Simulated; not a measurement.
# PrPb2, PBE: a self-consistent calculation at fixed positions

Program: an electronic-structure code (development build), plane waves with its own PAW datasets. The cell is a crystal's, with a point defect. It was generated, and needn't be a real material.

## Input

Lengths are in Å, energies in eV and positions fractional. Keys for the starting density, mixing and convergence are left out.

```yaml
crystal:
  lattice:
    - [4.893469, -0.057085, -0.048957]
    - [-0.057085, 4.904037, 0.01314]
    - [-0.048957, 0.01314, 4.840606]
  atoms:
    - { symbol: Pr, position: [0.005766, 0.958119, 0.987167] }
    - { symbol: Pb, position: [0.511499, 0.979968, 0.500148] }
    - { symbol: Pb, position: [0.512664, 0.514697, 0.021053] }
kpoints:
  mp_grid: { grid: [4, 4, 4], shift: [0.5, 0.5, 0.0] }
magnetization:
  spin_polarized: false
scf:
  occupations: { method: cold, width: 0.1489 }
  lower_state_search: "off"
hamiltonian:
  pseudopotentials: { kind: paw }
  xc: pbe
basis:
  ecutwfc: 420
```

## Result

- Free energy: -30747.0532 eV per cell, -10249.0177 eV per atom (its zero depends on the PAW datasets)
- Energy extrapolated to zero smearing: -30747.0258 eV per cell
- Valence electrons: 41
- k-points at the start of the run: 32
- Spin: not polarised

Electrons near each atom are the smooth valence density's integral over a sphere (radii in Å: Pr 1.40, Pb 1.40). The spheres may overlap, only waves up to 11 Å⁻¹ are summed, and the values aren't ionic charges.

| Atom | Electrons |
|---|---|
| Pr 1 | 10.34 |
| Pb 2 | 12.04 |
| Pb 3 | 12.04 |

Long-wave Fourier components of the smooth valence density, as its integral over the cell times exp(-iG·r), in electrons:

| h k l | d, Å | Re | Im |
|---|---|---|---|
| 0 1 0 | 4.903 | 8.68 | 4.72 |
| 1 0 0 | 4.892 | -12.4 | 1.31 |
| 0 0 1 | 4.840 | 8.83 | -0.69 |
| 1 -1 0 | 3.504 | 6.55 | -0.17 |
| 1 0 -1 | 3.475 | 6.56 | -1.81 |
| 0 1 1 | 3.453 | -10.6 | 3.13 |
| 0 1 -1 | 3.436 | -10.5 | -0.19 |
| 1 1 0 | 3.423 | 6.18 | -0.42 |
| 1 0 1 | 3.406 | 6.60 | 1.44 |
| 1 -1 -1 | 2.863 | 18.8 | -2.32 |
| 1 -1 1 | 2.814 | 18.7 | -3.31 |
| 1 1 -1 | 2.809 | 18.9 | 0.84 |
| 1 1 1 | 2.781 | 18.1 | -0.17 |
| 0 2 0 | 2.451 | 15.1 | 2.51 |

This state isn't known to be the ground state.
